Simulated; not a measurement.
# PdMn3N, B3LYP5: a self-consistent calculation at fixed positions

Program: an electronic-structure code (development build), plane waves with its own PAW datasets. The cell is a known structure type with other elements put in, then strained and with its atoms displaced. It was generated, and needn't be a real material.

## Input

Lengths are in Å, energies in eV and positions fractional. Keys for the starting density, mixing and convergence are left out.

```yaml
crystal:
  lattice:
    - [3.925265, -0.00448, 0.007435]
    - [-0.00448, 3.975847, 0.023587]
    - [0.007435, 0.023587, 3.940081]
  atoms:
    - { symbol: Pd, position: [0.955932, 0.992249, 0.945418], spin: 1.0 }
    - { symbol: Mn, position: [0.982979, 0.475994, 0.491891], spin: 4.5 }
    - { symbol: Mn, position: [0.447729, 0.029464, 0.480732], spin: 4.5 }
    - { symbol: Mn, position: [0.548402, 0.514977, 0.996368], spin: 4.5 }
    - { symbol: "N", position: [0.459967, 0.481561, 0.511778], spin: 0.0 }
kpoints:
  mp_grid: { grid: [3, 3, 3], shift: [0, 0, 0] }
magnetization:
  spin_polarized: true
scf:
  occupations: { method: fermi_dirac }
hamiltonian:
  pseudopotentials: { kind: paw }
  xc: b3lyp5
basis:
  ecutwfc: 420
```

## Result

The hybrid ran on the mesh above. Its free energy and density were then corrected to a 5×5×5 mesh, by adding the change that a BLYP run showed between the two meshes.

- Free energy: -19071.8050 eV per cell, -3814.3610 eV per atom (its zero depends on the PAW datasets)
- Valence electrons: 68
- k-points at the start of the run: 14
- Spin: collinear
- Total spin moment of the cell: about 4.0 μB

Electrons near each atom are the smooth valence density's integral over a sphere (radii in Å: Pd 1.40, Mn 1.40, N 1.02). The spheres may overlap, only waves up to 11 Å⁻¹ are summed, and the values aren't ionic charges. The spin moments are the program's own, from other spheres that don't overlap.

| Atom | Electrons | Spin moment, μB |
|---|---|---|
| Pd 1 | 17.57 | 0.13 |
| Mn 2 | 14.88 | -3.19 |
| Mn 3 | 14.89 | 3.17 |
| Mn 4 | 14.77 | 3.40 |
| N 5 | 5.27 | -0.03 |

Long-wave Fourier components of the smooth valence density, as its integral over the cell times exp(-iG·r), in electrons:

| h k l | d, Å | Re | Im |
|---|---|---|---|
| 0 1 0 | 3.976 | -1.93 | -2.67 |
| 0 0 1 | 3.940 | -2.65 | 3.23 |
| 1 0 0 | 3.925 | -1.26 | 3.81 |
| 0 1 1 | 2.815 | 3.38 | 7.76 |
| 1 -1 0 | 2.796 | 5.09 | -3.60 |
| 1 1 0 | 2.790 | 3.17 | -3.07 |
| 1 0 1 | 2.786 | 1.73 | 12.5 |
| 0 1 -1 | 2.782 | 4.28 | 2.60 |
| 1 0 -1 | 2.775 | 4.42 | 5.02 |
| 1 1 1 | 2.289 | 28.7 | 6.42 |
| 1 -1 -1 | 2.287 | 30.9 | -1.08 |
| 1 -1 1 | 2.274 | 28.4 | 8.12 |
| 1 1 -1 | 2.265 | 30.9 | -2.81 |
| 0 2 0 | 1.988 | 30.9 | -0.70 |

This state isn't known to be the ground state.
